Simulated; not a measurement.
# Co7Al6, PBE: a self-consistent calculation at fixed positions

Program: an electronic-structure code (development build), plane waves with its own PAW datasets. The cell is a slab in vacuum. It was generated, and needn't be a real material.

## Input

Lengths are in Å, energies in eV and positions fractional. Keys for the starting density, mixing and convergence are left out.

```yaml
crystal:
  lattice:
    - [4.679179, 0.0, 0.0]
    - [-0.256939, -8.786526, 0.0]
    - [0.0, 0.0, 19.62918922]
  atoms:
    - { symbol: Co, position: [0.263803, 0.688203, 0.53755341] }
    - { symbol: Co, position: [0.981964, 0.750105, 0.43628307] }
    - { symbol: Co, position: [0.501191, 0.727323, 0.44076839] }
    - { symbol: Co, position: [0.516558, 0.123467, 0.56502926] }
    - { symbol: Co, position: [0.250063, 0.192835, 0.4608741] }
    - { symbol: Co, position: [0.982814, 0.11974, 0.56317355] }
    - { symbol: Al, position: [0.266623, 0.401217, 0.56697142] }
    - { symbol: Al, position: [0.234314, 0.478341, 0.43302858] }
    - { symbol: Co, position: [0.241519, 0.940802, 0.49563447] }
    - { symbol: Al, position: [0.753254, 0.306533, 0.47711937] }
    - { symbol: Al, position: [0.75061, 0.560569, 0.52072853] }
    - { symbol: Al, position: [0.783501, 0.027224, 0.43980678] }
    - { symbol: Al, position: [0.729464, 0.850848, 0.55732568] }
kpoints:
  mp_grid: { grid: [4, 2, 1], shift: [0.0, 0.5, 0.0] }
magnetization:
  spin_polarized: false
scf:
  occupations: { method: fermi_dirac }
  lower_state_search: "off"
hamiltonian:
  pseudopotentials: { kind: paw }
  xc: pbe
efield:
  axis: 3
  dipole_correction: true
basis:
  ecutwfc: 420
```

## Result

- Free energy: -39100.6580 eV per cell, -3007.7429 eV per atom (its zero depends on the PAW datasets)
- Energy extrapolated to zero smearing: -39100.3109 eV per cell
- Valence electrons: 137
- k-points at the start of the run: 4
- Spin: not polarised

Electrons near each atom are the smooth valence density's integral over a sphere (radii in Å: Co 1.39, Al 1.40). The spheres may overlap, only waves up to 11 Å⁻¹ are summed, and the values aren't ionic charges.

| Atom | Electrons |
|---|---|
| Co 1 | 16.78 |
| Co 2 | 16.72 |
| Co 3 | 16.85 |
| Co 4 | 16.70 |
| Co 5 | 16.71 |
| Co 6 | 16.73 |
| Al 7 | 1.94 |
| Al 8 | 2.03 |
| Co 9 | 16.87 |
| Al 10 | 2.32 |
| Al 11 | 2.33 |
| Al 12 | 2.05 |
| Al 13 | 2.06 |

Long-wave Fourier components of the smooth valence density, as its integral over the cell times exp(-iG·r), in electrons:

| h k l | d, Å | Re | Im |
|---|---|---|---|
| 0 0 1 | 19.629 | -128 | -0.20 |
| 0 0 2 | 9.815 | 104 | 0.56 |
| 0 1 0 | 8.787 | 32.3 | 14.1 |
| 0 1 1 | 8.020 | -17.5 | -7.11 |
| 0 1 -1 | 8.020 | -43.7 | -19.9 |
| 0 1 2 | 6.546 | 2.77 | 0.74 |
| 0 1 -2 | 6.546 | 48.7 | 23.2 |
| 0 0 3 | 6.543 | -70.7 | -1.19 |
| 0 1 3 | 5.248 | 8.68 | 3.69 |
| 0 1 -3 | 5.248 | -46.2 | -22.9 |
| 0 0 4 | 4.907 | 34.9 | 2.07 |
| 1 0 0 | 4.677 | -0.47 | -36.6 |
| 1 0 1 | 4.550 | -0.55 | 34.8 |
| 1 0 -1 | 4.550 | 1.60 | 37.0 |

This state isn't known to be the ground state.
